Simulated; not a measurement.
# C2AlH3, PBE: a self-consistent calculation at fixed positions

Program: an electronic-structure code (development build), plane waves with its own PAW datasets. The system is an isolated atom, molecule or cluster in a periodic box.

## Input

Lengths are in Å, energies in eV and positions fractional. Keys for the starting density, mixing and convergence are left out.

```yaml
crystal:
  lattice:
    - [10.71837, 0.0, 0.0]
    - [0.0, 8.835699, 0.0]
    - [0.0, 0.0, 12.905314]
  atoms:
    - { symbol: C, position: [0.601871356, 0.481799613, 0.616890037] }
    - { symbol: C, position: [0.565976698, 0.474555471, 0.535057765] }
    - { symbol: Al, position: [0.504089396, 0.487745125, 0.382735034] }
    - { symbol: H, position: [0.636223377, 0.463698538, 0.697869215] }
    - { symbol: H, position: [0.363776623, 0.441288509, 0.369489576] }
    - { symbol: H, position: [0.581644284, 0.558711491, 0.302130785] }
kpoints:
  mp_grid: { grid: [1, 1, 1], shift: [0.0, 0.0, 0.0] }
magnetization:
  spin_polarized: false
scf:
  occupations: { method: fermi_dirac }
  lower_state_search: "off"
hamiltonian:
  pseudopotentials: { kind: paw }
  xc: pbe
basis:
  ecutwfc: 420
```

## Result

- Free energy: -1082.8778 eV per cell, -180.4796 eV per atom (its zero depends on the PAW datasets)
- Energy extrapolated to zero smearing: -1082.8778 eV per cell
- Valence electrons: 14
- k-points at the start of the run: 1
- Spin: not polarised

Electrons near each atom are the smooth valence density's integral over a sphere (radii in Å: C 1.06, Al 1.40, H 0.66). The spheres may overlap, only waves up to 11 Å⁻¹ are summed, and the values aren't ionic charges.

| Atom | Electrons |
|---|---|
| C 1 | 4.67 |
| C 2 | 4.55 |
| Al 3 | 2.35 |
| H 4 | 0.80 |
| H 5 | 0.69 |
| H 6 | 0.73 |

Long-wave Fourier components of the smooth valence density, as its integral over the cell times exp(-iG·r), in electrons:

| h k l | d, Å | Re | Im |
|---|---|---|---|
| 0 0 1 | 12.905 | -10.1 | 0.99 |
| 1 0 0 | 10.718 | -11.2 | 4.34 |
| 0 1 0 | 8.836 | -12.7 | -1.40 |
| 1 0 1 | 8.245 | 5.68 | -3.71 |
| 1 0 -1 | 8.245 | 10.7 | -2.47 |
| 0 1 1 | 7.291 | 9.73 | 0.16 |
| 0 1 -1 | 7.291 | 8.53 | 2.31 |
| 1 1 0 | 6.818 | 10.3 | -2.98 |
| 1 -1 0 | 6.818 | 10.1 | -5.08 |
| 0 0 2 | 6.453 | 2.43 | -2.37 |
| 1 1 1 | 6.028 | -5.80 | 3.34 |
| 1 1 -1 | 6.028 | -9.42 | 0.44 |
| 1 -1 1 | 6.028 | -4.45 | 3.79 |
| 1 -1 -1 | 6.028 | -10.1 | 3.89 |

This state isn't known to be the ground state.
